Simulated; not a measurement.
# SeCa, a composed functional: a self-consistent calculation at fixed positions

Program: an electronic-structure code (development build), plane waves with its own PAW datasets. The cell is a known structure type with other elements put in, then strained and with its atoms displaced. It was generated, and needn't be a real material.

## Input

Lengths are in Å, energies in eV and positions fractional. Keys for the starting density, mixing and convergence are left out.

```yaml
crystal:
  lattice:
    - [-0.049001, 2.851004, 2.973136]
    - [2.734374, 0.000775, 2.92336]
    - [2.837924, 2.904779, -0.102775]
  atoms:
    - { symbol: Se, position: [0.019431, 0.950172, 0.006039] }
    - { symbol: Ca, position: [0.504733, 0.459521, 0.532873] }
kpoints:
  mp_grid: { grid: [3, 3, 3], shift: [0, 0, 0] }
magnetization:
  spin_polarized: false
scf:
  occupations: { method: fermi_dirac }
hamiltonian:
  pseudopotentials: { kind: paw }
  xc: { preset: r2scan0, exx: 0.289 }
basis:
  ecutwfc: 500
```

## Result

The hybrid ran on the mesh above. Its free energy and density were then corrected to a 5×6×5 mesh, by adding the change that an r2SCAN run showed between the two meshes.

- Free energy: -7303.4186 eV per cell, -3651.7093 eV per atom (its zero depends on the PAW datasets)
- Valence electrons: 26
- k-points at the start of the run: 14
- Spin: not polarised

Electrons near each atom are the smooth valence density's integral over a sphere (radii in Å: Se 1.40, Ca 1.40). The spheres may overlap, only waves up to 11 Å⁻¹ are summed, and the values aren't ionic charges.

| Atom | Electrons |
|---|---|
| Se 1 | 15.24 |
| Ca 2 | 8.45 |

Long-wave Fourier components of the smooth valence density, as its integral over the cell times exp(-iG·r), in electrons:

| h k l | d, Å | Re | Im |
|---|---|---|---|
| 0 0 1 | 3.440 | 5.89 | 0.83 |
| 1 0 0 | 3.356 | 5.60 | -1.26 |
| 1 1 1 | 3.284 | 5.48 | 1.67 |
| 0 1 0 | 3.279 | 5.25 | 2.07 |
| 1 1 0 | 2.996 | 16.3 | 3.33 |
| 1 0 1 | 2.877 | 15.8 | -2.96 |
| 0 1 1 | 2.807 | 15.3 | 3.11 |
| 1 0 -1 | 2.104 | 11.9 | -0.01 |
| 0 1 -1 | 2.093 | 11.0 | 4.48 |
| 2 1 1 | 2.057 | 11.7 | 0.20 |
| 1 1 2 | 2.028 | 11.4 | 0.22 |
| 1 2 1 | 1.997 | 10.3 | 4.44 |
| 1 -1 0 | 1.991 | 10.4 | -4.23 |
| 1 1 -1 | 1.829 | 4.00 | 0.28 |

This state isn't known to be the ground state.
